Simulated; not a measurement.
# Ir5Ce, r2SCAN: a self-consistent calculation at fixed positions

Program: an electronic-structure code (development build), plane waves with its own PAW datasets. The cell is a known structure type with other elements put in, at an estimated volume. It was generated, and needn't be a real material.

## Input

Lengths are in Å, energies in eV and positions fractional. Keys for the starting density, mixing and convergence are left out.

```yaml
crystal:
  lattice:
    - [5.352248, 0.0, 0.0]
    - [-2.676124, 4.635186, 0.0]
    - [0.0, 0.0, 4.308198]
  atoms:
    - { symbol: Ir, position: [0.3333, 0.6667, 0.0] }
    - { symbol: Ir, position: [0.6666, 0.3333, 0.0] }
    - { symbol: Ir, position: [0.5, 0.0, 0.5] }
    - { symbol: Ir, position: [0.5, 0.5, 0.5] }
    - { symbol: Ir, position: [0.0, 0.5, 0.5] }
    - { symbol: Ce, position: [0.0, 0.0, 0.0] }
kpoints:
  mp_grid: { grid: [4, 4, 4], shift: [0.0, 0.0, 0.0] }
magnetization:
  spin_polarized: false
scf:
  occupations: { method: fermi_dirac, width: 0.0603 }
  lower_state_search: standard
hamiltonian:
  pseudopotentials: { kind: paw }
  xc: r2scan
basis:
  ecutwfc: 500
```

## Result

- Free energy: -66335.5821 eV per cell, -11055.9304 eV per atom (its zero depends on the PAW datasets)
- Energy extrapolated to zero smearing: -66335.5464 eV per cell
- Valence electrons: 97
- k-points at the start of the run: 21
- Spin: not polarised

Electrons near each atom are the smooth valence density's integral over a sphere (radii in Å: Ir 1.40, Ce 1.40). The spheres may overlap, only waves up to 11 Å⁻¹ are summed, and the values aren't ionic charges.

| Atom | Electrons |
|---|---|
| Ir 1 | 16.15 |
| Ir 2 | 16.15 |
| Ir 3 | 16.16 |
| Ir 4 | 16.16 |
| Ir 5 | 16.16 |
| Ce 6 | 9.26 |

Long-wave Fourier components of the smooth valence density, as the integral over the cell of the density times exp(-iG·r), in electrons:

| h k l | d, Å | Re | Im |
|---|---|---|---|
| 0 1 0 | 4.635 | -19.1 | 0.00 |
| 1 0 0 | 4.635 | -19.1 | 0.00 |
| 1 -1 0 | 4.635 | -19.1 | 0.00 |
| 0 0 1 | 4.308 | -5.62 | 0.00 |
| 0 1 1 | 3.156 | 4.85 | 0.00 |
| 0 1 -1 | 3.156 | 4.85 | 0.00 |
| 1 0 1 | 3.156 | 4.84 | 0.00 |
| 1 0 -1 | 3.156 | 4.84 | 0.00 |
| 1 -1 1 | 3.156 | 4.84 | 0.00 |
| 1 -1 -1 | 3.156 | 4.84 | 0.00 |
| 1 1 0 | 2.676 | 12.1 | 0.01 |
| 1 -2 0 | 2.676 | 12.1 | 0.01 |
| 2 -1 0 | 2.676 | 12.1 | 0.01 |
| 0 2 0 | 2.318 | 16.8 | 0.00 |

This state isn't known to be the ground state. Spin polarisation was switched off, and a magnetic state may lie much lower.
